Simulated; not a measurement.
# CdNa4P2, PBE: a self-consistent calculation at fixed positions

Program: an electronic-structure code (development build), plane waves with its own PAW datasets. The cell is strained, with displaced atoms. It was generated, and needn't be a real material.

## Input

Lengths are in Å, energies in eV and positions fractional. Keys for the starting density, mixing and convergence are left out.

```yaml
crystal:
  lattice:
    - [2.952324, 4.800623, -0.044289]
    - [-2.869633, 4.752881, 0.10955]
    - [-3.140767, 1.628032, 9.271229]
  atoms:
    - { symbol: Cd, position: [0.963255, 0.044891, 0.004241] }
    - { symbol: Na, position: [0.38261, 0.233375, 0.178965] }
    - { symbol: Na, position: [0.662923, 0.774966, 0.832405] }
    - { symbol: P, position: [0.106864, 0.81745, 0.262923] }
    - { symbol: P, position: [0.906376, 0.138734, 0.756363] }
    - { symbol: Na, position: [0.196937, 0.508986, 0.63728] }
    - { symbol: Na, position: [0.809452, 0.377811, 0.381497] }
kpoints:
  mp_grid: { grid: [4, 4, 2], shift: [0.0, 0.5, 0.0] }
magnetization:
  spin_polarized: false
scf:
  occupations: { method: fermi_dirac, width: 0.0371 }
  lower_state_search: "off"
hamiltonian:
  pseudopotentials: { kind: paw }
  xc: pbe
basis:
  ecutwfc: 420
```

## Result

- Free energy: -15712.6010 eV per cell, -2244.6573 eV per atom (its zero depends on the PAW datasets)
- Energy extrapolated to zero smearing: -15712.6010 eV per cell
- Valence electrons: 66
- k-points at the start of the run: 16
- Spin: not polarised

Electrons near each atom are the smooth valence density's integral over a sphere (radii in Å: Cd 1.40, Na 1.40, P 1.39). The spheres may overlap, only waves up to 11 Å⁻¹ are summed, and the values aren't ionic charges.

| Atom | Electrons |
|---|---|
| Cd 1 | 18.92 |
| Na 2 | 8.15 |
| Na 3 | 8.19 |
| P 4 | 4.27 |
| P 5 | 4.34 |
| Na 6 | 8.13 |
| Na 7 | 8.12 |

Long-wave Fourier components of the smooth valence density, as its integral over the cell times exp(-iG·r), in electrons:

| h k l | d, Å | Re | Im |
|---|---|---|---|
| 0 0 1 | 9.173 | 14.9 | -0.09 |
| 0 1 1 | 4.896 | 14.8 | -2.36 |
| 1 0 0 | 4.892 | 18.0 | 4.94 |
| 1 0 -1 | 4.763 | 12.2 | 3.16 |
| 1 1 0 | 4.694 | 11.3 | 2.22 |
| 0 0 2 | 4.587 | 0.23 | 0.67 |
| 0 1 0 | 4.565 | 8.46 | -8.96 |
| 1 1 1 | 4.532 | 8.92 | -4.51 |
| 0 1 2 | 4.110 | 4.68 | -2.43 |
| 1 0 1 | 3.976 | 4.07 | 5.55 |
| 1 1 -1 | 3.898 | 10.0 | 4.72 |
| 1 0 -2 | 3.776 | 37.6 | 4.17 |
| 1 1 2 | 3.632 | 36.5 | -1.50 |
| 0 1 -1 | 3.580 | 35.4 | 0.80 |

This state isn't known to be the ground state.
